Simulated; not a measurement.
# FeAlF5, PBE +U: a self-consistent calculation at fixed positions

Program: an electronic-structure code (development build), plane waves with its own PAW datasets. The cell is strained, with displaced atoms. It was generated, and needn't be a real material.

## Input

Lengths are in Å, energies in eV and positions fractional. Keys for the starting density, mixing and convergence are left out.

```yaml
crystal:
  lattice:
    - [-0.037411, -0.020593, 3.656028]
    - [3.766551, -3.282321, 1.806905]
    - [3.754331, 3.222881, -1.885031]
  atoms:
    - { symbol: Fe, position: [0.993658, 0.020994, 0.023858] }
    - { symbol: Al, position: [0.010621, 0.508, 0.490169] }
    - { symbol: F, position: [0.005713, 0.742184, 0.724606] }
    - { symbol: F, position: [0.020629, 0.25859, 0.260429] }
    - { symbol: F, position: [0.460945, 0.517073, 0.47228] }
    - { symbol: F, position: [0.726884, 0.784869, 0.201679] }
    - { symbol: F, position: [0.331427, 0.21647, 0.774674] }
kpoints:
  mp_grid: { grid: [6, 4, 4], shift: [0.5, 0.0, 0.5] }
magnetization:
  spin_polarized: true
scf:
  occupations: { method: gaussian, width: 0.0599 }
hamiltonian:
  pseudopotentials: { kind: paw }
  xc: pbe
  hubbard:
    projectors: all-electron-ortho-atomic
    sites: [{ species: Fe, l: d, u_eff: 1.42 }]
basis:
  ecutwfc: 420
```

## Result

- Free energy: -9064.8432 eV per cell, -1294.9776 eV per atom (its zero depends on the PAW datasets)
- Energy extrapolated to zero smearing: -9064.8432 eV per cell
- Valence electrons: 54
- k-points at the start of the run: 48
- Spin: collinear
- Total spin moment of the cell: about 4.0 μB

Electrons near each atom are the smooth valence density's integral over a sphere (radii in Å: Fe 1.40, Al 1.40, F 0.96). The spheres may overlap, only waves up to 11 Å⁻¹ are summed, and the values aren't ionic charges. The spin moments are the program's own, from other spheres that don't overlap.

| Atom | Electrons | Spin moment, μB |
|---|---|---|
| Fe 1 | 15.31 | 3.18 |
| Al 2 | 4.61 | 0.00 |
| F 3 | 6.77 | 0.02 |
| F 4 | 6.83 | 0.08 |
| F 5 | 6.83 | 0.00 |
| F 6 | 6.75 | 0.04 |
| F 7 | 6.74 | 0.04 |

Eigenvalues of the Hubbard occupation matrices (spin up; spin down):

- Fe 1 3d: 0.98 1.00 1.00 1.00 1.00; 0.04 0.05 0.05 0.11 0.99

Long-wave Fourier components of the smooth valence density, as its integral over the cell times exp(-iG·r), in electrons:

| h k l | d, Å | Re | Im |
|---|---|---|---|
| 0 1 0 | 4.949 | 7.77 | -0.97 |
| 0 0 1 | 4.872 | 7.17 | -3.00 |
| 0 1 1 | 3.760 | 18.9 | -2.79 |
| 1 0 -1 | 3.314 | 4.94 | 5.77 |
| 1 1 0 | 3.261 | 4.52 | 2.07 |
| 0 1 -1 | 3.242 | 18.7 | -1.20 |
| 1 1 -1 | 3.200 | 16.4 | -0.41 |
| 1 0 0 | 3.169 | 14.2 | -1.26 |
| 0 2 0 | 2.474 | -3.96 | -3.59 |
| 1 -1 -1 | 2.454 | -7.59 | 4.28 |
| 1 0 -2 | 2.449 | -5.82 | 5.90 |
| 0 0 2 | 2.436 | -3.73 | -3.48 |
| 1 2 0 | 2.424 | -5.39 | -1.46 |
| 1 1 1 | 2.393 | -7.29 | -3.20 |

This state isn't known to be the ground state.
